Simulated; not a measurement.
# Co5Yb, PBEsol: a self-consistent calculation at fixed positions

Program: an electronic-structure code (development build), plane waves with its own PAW datasets. The cell is a known structure type with other elements put in, at an estimated volume. It was generated, and needn't be a real material.

## Input

Lengths are in Å, energies in eV and positions fractional. Keys for the starting density, mixing and convergence are left out.

```yaml
crystal:
  lattice:
    - [2.44530591, 4.23539329, 0.0]
    - [-2.44530591, 4.23539329, 0.0]
    - [0.0, 0.0, 3.91473979]
  atoms:
    - { symbol: Co, position: [0.5, 0.5, 0.5], spin: 3.0 }
    - { symbol: Co, position: [0.5, 0.0, 0.5], spin: 3.0 }
    - { symbol: Co, position: [0.0, 0.5, 0.5], spin: 3.0 }
    - { symbol: Co, position: [0.3333, 0.3334, 0.0], spin: 3.0 }
    - { symbol: Co, position: [0.6666, 0.6667, 0.0], spin: 3.0 }
    - { symbol: Yb, position: [0.0, 0.0, 0.0], spin: 1.0 }
kpoints:
  mp_grid: { grid: [4, 4, 5], shift: [0.0, 0.0, 0.0] }
magnetization:
  spin_polarized: true
scf:
  occupations: { method: fermi_dirac }
  lower_state_search: "off"
hamiltonian:
  pseudopotentials: { kind: paw }
  xc: pbesol
basis:
  ecutwfc: 420
```

## Result

- Free energy: -39141.7118 eV per cell, -6523.6186 eV per atom (its zero depends on the PAW datasets)
- Energy extrapolated to zero smearing: -39141.5502 eV per cell
- Valence electrons: 109
- k-points at the start of the run: 21
- Spin: collinear
- Total spin moment of the cell: about 8.1 μB

Electrons near each atom are the smooth valence density's integral over a sphere (radii in Å: Co 1.39, Yb 1.40). The spheres may overlap, only waves up to 11 Å⁻¹ are summed, and the values aren't ionic charges. The spin moments are the program's own, from other spheres that don't overlap.

| Atom | Electrons | Spin moment, μB |
|---|---|---|
| Co 1 | 16.98 | 1.63 |
| Co 2 | 16.98 | 1.63 |
| Co 3 | 16.98 | 1.63 |
| Co 4 | 16.95 | 1.64 |
| Co 5 | 16.95 | 1.64 |
| Yb 6 | 22.19 | 0.31 |

Long-wave Fourier components of the smooth valence density, as its integral over the cell times exp(-iG·r), in electrons:

| h k l | d, Å | Re | Im |
|---|---|---|---|
| 0 1 0 | 4.235 | -9.54 | 0.00 |
| 1 0 0 | 4.235 | -9.54 | 0.00 |
| 1 1 0 | 4.235 | -9.53 | 0.00 |
| 0 0 1 | 3.915 | 4.71 | 0.00 |
| 0 1 1 | 2.875 | 16.0 | 0.00 |
| 0 1 -1 | 2.875 | 16.0 | 0.00 |
| 1 0 1 | 2.875 | 16.0 | 0.00 |
| 1 0 -1 | 2.875 | 16.0 | 0.00 |
| 1 1 1 | 2.875 | 16.0 | 0.00 |
| 1 1 -1 | 2.875 | 16.0 | 0.00 |
| 1 -1 0 | 2.445 | 25.3 | 0.01 |
| 1 2 0 | 2.445 | 25.3 | -0.01 |
| 2 1 0 | 2.445 | 25.3 | 0.01 |
| 0 2 0 | 2.118 | 32.5 | 0.01 |

This state isn't known to be the ground state.
